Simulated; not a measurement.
# Ca3P4Ag4, a composed functional: a self-consistent calculation at fixed positions

Program: an electronic-structure code (development build), plane waves with its own PAW datasets. The cell is a crystal's, with a point defect. It was generated, and needn't be a real material.

## Input

Lengths are in Å, energies in eV and positions fractional. Keys for the starting density, mixing and convergence are left out.

```yaml
crystal:
  lattice:
    - [7.125134, 0.065973, 0.01715]
    - [0.039286, 4.323846, 0.037672]
    - [0.018674, 0.068885, 7.868492]
  atoms:
    - { symbol: Ca, position: [0.007676, 0.227434, 0.678262] }
    - { symbol: Ca, position: [0.477709, 0.751007, 0.198513] }
    - { symbol: Ca, position: [0.005108, 0.766271, 0.290926] }
    - { symbol: P, position: [0.247222, 0.264826, 0.374646] }
    - { symbol: P, position: [0.266188, 0.741325, 0.899214] }
    - { symbol: P, position: [0.776975, 0.265312, 0.109909] }
    - { symbol: P, position: [0.73682, 0.759819, 0.630691] }
    - { symbol: Ag, position: [0.139397, 0.261366, 0.075818] }
    - { symbol: Ag, position: [0.353267, 0.731791, 0.572413] }
    - { symbol: Ag, position: [0.621309, 0.258772, 0.459064] }
    - { symbol: Ag, position: [0.864018, 0.752471, 0.920278] }
kpoints:
  mp_grid: { grid: [3, 4, 3], shift: [0.5, 0.5, 0.0] }
magnetization:
  spin_polarized: false
scf:
  occupations: { method: fermi_dirac }
  lower_state_search: "off"
hamiltonian:
  pseudopotentials: { kind: paw }
  xc: { exchange: rpw86, correlation: vwn5 }
total_charge: 1
basis:
  ecutwfc: 420
```

## Result

- Free energy: -39484.6752 eV per cell, -3589.5159 eV per atom (its zero depends on the PAW datasets)
- Energy extrapolated to zero smearing: -39484.5535 eV per cell
- Valence electrons: 125
- k-points at the start of the run: 18
- Spin: not polarised

Electrons near each atom are the smooth valence density's integral over a sphere (radii in Å: Ca 1.40, P 1.39, Ag 1.40). The spheres may overlap, only waves up to 11 Å⁻¹ are summed, and the values aren't ionic charges.

| Atom | Electrons |
|---|---|
| Ca 1 | 8.44 |
| Ca 2 | 8.44 |
| Ca 3 | 8.51 |
| P 4 | 4.59 |
| P 5 | 4.28 |
| P 6 | 4.36 |
| P 7 | 4.41 |
| Ag 8 | 18.18 |
| Ag 9 | 18.02 |
| Ag 10 | 18.03 |
| Ag 11 | 18.11 |

Long-wave Fourier components of the smooth valence density, as its integral over the cell times exp(-iG·r), in electrons:

| h k l | d, Å | Re | Im |
|---|---|---|---|
| 0 0 1 | 7.867 | -4.24 | -5.41 |
| 1 0 0 | 7.124 | 8.18 | -4.07 |
| 1 0 1 | 5.293 | 26.7 | 5.20 |
| 1 0 -1 | 5.269 | 36.5 | -4.61 |
| 0 1 0 | 4.323 | -2.25 | 7.06 |
| 0 0 2 | 3.934 | 24.1 | -10.1 |
| 0 1 1 | 3.817 | -11.7 | 5.06 |
| 0 1 -1 | 3.761 | 13.0 | 3.79 |
| 1 1 0 | 3.726 | 2.81 | -3.39 |
| 1 -1 0 | 3.666 | 2.34 | 7.22 |
| 2 0 0 | 3.562 | 1.53 | 1.16 |
| 1 0 2 | 3.450 | -30.4 | 5.18 |
| 1 0 -2 | 3.437 | 14.0 | -1.91 |
| 1 1 1 | 3.390 | -29.7 | -1.64 |

This state isn't known to be the ground state.
